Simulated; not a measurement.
# Ir, RPBE: a self-consistent calculation at fixed positions

Program: an electronic-structure code (development build), plane waves with its own PAW datasets. The cell matches entry 9012960 of the Crystallography Open Database, at 0.989 times its volume per atom.

## Input

Lengths are in Å, energies in eV and positions fractional. Keys for the starting density, mixing and convergence are left out.

```yaml
crystal:
  lattice:
    - [0.0, 1.90819813, 1.90819813]
    - [1.90819813, 0.0, 1.90819813]
    - [1.90819813, 1.90819813, 0.0]
  atoms:
    - { symbol: Ir, position: [0.0, 0.0, 0.0] }
kpoints:
  mp_grid: { grid: [8, 8, 8], shift: [0.0, 0.0, 0.0] }
magnetization:
  spin_polarized: false
scf:
  occupations: { method: fermi_dirac, width: 0.1055 }
  lower_state_search: "off"
hamiltonian:
  pseudopotentials: { kind: paw }
  xc: rpbe
basis:
  ecutwfc: 420
```

## Result

- Free energy: -11948.6571 eV per cell, -11948.6571 eV per atom (its zero depends on the PAW datasets)
- Energy extrapolated to zero smearing: -11948.6300 eV per cell
- Valence electrons: 17
- k-points at the start of the run: 29
- Spin: not polarised

Electrons near each atom are the smooth valence density's integral over a sphere (radii in Å: Ir 1.40). The spheres may overlap, only waves up to 11 Å⁻¹ are summed, and the values aren't ionic charges.

| Atom | Electrons |
|---|---|
| Ir 1 | 16.27 |

Long-wave Fourier components of the smooth valence density, as its integral over the cell times exp(-iG·r), in electrons:

| h k l | d, Å | Re | Im |
|---|---|---|---|
| 0 0 1 | 2.203 | 6.67 | 0.00 |
| 0 1 0 | 2.203 | 6.67 | 0.00 |
| 1 0 0 | 2.203 | 6.67 | 0.00 |
| 1 1 1 | 2.203 | 6.67 | 0.00 |
| 0 1 1 | 1.908 | 5.19 | 0.00 |
| 1 0 1 | 1.908 | 5.19 | 0.00 |
| 1 1 0 | 1.908 | 5.19 | 0.00 |
| 0 1 -1 | 1.349 | 2.04 | 0.00 |
| 1 0 -1 | 1.349 | 2.04 | 0.00 |
| 1 1 2 | 1.349 | 2.04 | 0.00 |
| 1 2 1 | 1.349 | 2.04 | 0.00 |
| 1 -1 0 | 1.349 | 2.04 | 0.00 |
| 2 1 1 | 1.349 | 2.04 | 0.00 |
| 0 1 2 | 1.151 | 0.99 | 0.00 |

This state isn't known to be the ground state.
